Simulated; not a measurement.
# O6Ge2Pt2, a composed functional: a self-consistent calculation at fixed positions

Program: an electronic-structure code (development build), plane waves with its own PAW datasets. The cell is a known structure type with other elements put in, at an estimated volume, with no exact symmetry. It was generated, and needn't be a real material.

## Input

Lengths are in Å, energies in eV and positions fractional. Keys for the starting density, mixing and convergence are left out.

```yaml
crystal:
  lattice:
    - [4.89479157, 0.00374006, 0.00088554]
    - [0.0065855, 8.58959209, 0.01401413]
    - [0.00054122, 0.00486592, 2.97792194]
  atoms:
    - { symbol: O, position: [0.848304, 0.256125, 0.972668] }
    - { symbol: O, position: [0.119739, 0.756965, 0.993454] }
    - { symbol: O, position: [0.274356, 0.09267, 0.474629] }
    - { symbol: O, position: [0.709376, 0.912659, 0.493851] }
    - { symbol: O, position: [0.292946, 0.413481, 0.533091] }
    - { symbol: O, position: [0.71967, 0.590989, 0.5215] }
    - { symbol: Ge, position: [0.070252, 0.254178, 0.520949] }
    - { symbol: Ge, position: [0.916621, 0.746734, 0.484032] }
    - { symbol: Pt, position: [0.498092, 0.994786, 0.969736] }
    - { symbol: Pt, position: [0.520921, 0.499808, 0.98641] }
kpoints:
  mp_grid: { grid: [4, 2, 6], shift: [0.0, 0.5, 0.0] }
magnetization:
  spin_polarized: false
scf:
  occupations: { method: fermi_dirac }
  lower_state_search: "off"
hamiltonian:
  pseudopotentials: { kind: paw }
  xc: { exchange: r2scan, correlation: pbesol }
basis:
  ecutwfc: 500
```

## Result

- Free energy: -37130.6206 eV per cell, -3713.0621 eV per atom (its zero depends on the PAW datasets)
- Energy extrapolated to zero smearing: -37130.6204 eV per cell
- Valence electrons: 100
- k-points at the start of the run: 24
- Spin: not polarised

Electrons near each atom are the smooth valence density's integral over a sphere (radii in Å: O 0.95, Ge 1.40, Pt 1.40). The spheres may overlap, only waves up to 11 Å⁻¹ are summed, and the values aren't ionic charges.

| Atom | Electrons |
|---|---|
| O 1 | 5.75 |
| O 2 | 5.79 |
| O 3 | 5.89 |
| O 4 | 5.94 |
| O 5 | 5.90 |
| O 6 | 6.04 |
| Ge 7 | 14.75 |
| Ge 8 | 15.13 |
| Pt 9 | 17.41 |
| Pt 10 | 17.55 |

Long-wave Fourier components of the smooth valence density, as its integral over the cell times exp(-iG·r), in electrons:

| h k l | d, Å | Re | Im |
|---|---|---|---|
| 0 1 0 | 8.590 | -0.61 | 0.50 |
| 1 0 0 | 4.895 | -6.14 | 3.25 |
| 0 2 0 | 4.295 | 3.96 | 1.61 |
| 1 1 0 | 4.255 | -13.3 | -2.39 |
| 1 -1 0 | 4.250 | 12.8 | -2.11 |
| 1 2 0 | 3.231 | -47.5 | -0.73 |
| 1 -2 0 | 3.226 | -48.1 | 0.90 |
| 0 0 1 | 2.978 | -5.87 | 4.89 |
| 0 3 0 | 2.863 | 0.97 | 1.00 |
| 0 1 1 | 2.817 | 2.76 | -0.58 |
| 0 1 -1 | 2.811 | -2.21 | 1.28 |
| 1 0 1 | 2.545 | -24.7 | -1.06 |
| 1 0 -1 | 2.544 | -25.0 | 2.73 |
| 1 3 0 | 2.473 | -11.4 | -1.06 |

This state isn't known to be the ground state.
